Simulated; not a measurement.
# Pr3GeP8, a composed functional: a self-consistent calculation at fixed positions

Program: an electronic-structure code (development build), plane waves with its own PAW datasets. The cell is a known structure type with other elements put in, at an estimated volume. It was generated, and needn't be a real material.

## Input

Lengths are in Å, energies in eV and positions fractional. Keys for the starting density, mixing and convergence are left out.

```yaml
crystal:
  lattice:
    - [0.0, 6.28582658, 0.0]
    - [6.28582658, 0.0, 0.0]
    - [3.14291329, 3.14291329, -6.56338323]
  atoms:
    - { symbol: Pr, position: [0.5, 0.5, 0.0] }
    - { symbol: Pr, position: [0.75, 0.25, 0.5] }
    - { symbol: Pr, position: [0.25, 0.75, 0.5] }
    - { symbol: Ge, position: [0.0, 0.0, 0.0] }
    - { symbol: P, position: [0.5414, 0.5414, 0.318] }
    - { symbol: P, position: [0.4586, 0.8594, 0.682] }
    - { symbol: P, position: [0.1406, 0.1406, 0.318] }
    - { symbol: P, position: [0.8594, 0.4586, 0.682] }
    - { symbol: P, position: [0.3074, 0.3074, 0.8192] }
    - { symbol: P, position: [0.6926, 0.1266, 0.1808] }
    - { symbol: P, position: [0.8734, 0.8734, 0.8192] }
    - { symbol: P, position: [0.1266, 0.6926, 0.1808] }
kpoints:
  mp_grid: { grid: [3, 3, 3], shift: [0.0, 0.0, 0.5] }
magnetization:
  spin_polarized: false
scf:
  occupations: { method: fermi_dirac }
  lower_state_search: standard
hamiltonian:
  pseudopotentials: { kind: paw }
  xc: { exchange: r2scan, correlation: pbesol }
basis:
  ecutwfc: 500
```

## Result

- Free energy: -31277.6232 eV per cell, -2606.4686 eV per atom (its zero depends on the PAW datasets)
- Energy extrapolated to zero smearing: -31277.4250 eV per cell
- Valence electrons: 93
- k-points at the start of the run: 6
- Spin: not polarised

Electrons near each atom are the smooth valence density's integral over a sphere (radii in Å: Pr 1.40, Ge 1.40, P 1.39). The spheres may overlap, only waves up to 11 Å⁻¹ are summed, and the values aren't ionic charges.

| Atom | Electrons |
|---|---|
| Pr 1 | 10.60 |
| Pr 2 | 10.70 |
| Pr 3 | 10.70 |
| Ge 4 | 13.42 |
| P 5 | 4.54 |
| P 6 | 4.54 |
| P 7 | 4.54 |
| P 8 | 4.54 |
| P 9 | 4.44 |
| P 10 | 4.44 |
| P 11 | 4.44 |
| P 12 | 4.44 |

Long-wave Fourier components of the smooth valence density, as its integral over the cell times exp(-iG·r), in electrons:

| h k l | d, Å | Re | Im |
|---|---|---|---|
| 0 0 1 | 6.563 | 2.18 | 0.00 |
| 0 1 0 | 5.669 | 2.50 | 0.00 |
| 0 1 1 | 5.669 | 2.50 | 0.00 |
| 1 0 0 | 5.669 | 2.50 | 0.00 |
| 1 0 1 | 5.669 | 2.50 | 0.00 |
| 1 1 1 | 4.445 | 4.67 | 0.00 |
| 1 -1 0 | 4.445 | 4.67 | 0.00 |
| 1 1 0 | 3.680 | 31.8 | 0.39 |
| 1 1 2 | 3.680 | 31.8 | -0.39 |
| 1 -1 1 | 3.680 | 31.8 | 0.39 |
| 1 -1 -1 | 3.680 | 31.8 | -0.39 |
| 0 1 2 | 3.591 | 6.26 | 0.00 |
| 0 1 -1 | 3.591 | 6.26 | 0.00 |
| 1 0 2 | 3.591 | 6.26 | 0.00 |

This state isn't known to be the ground state.
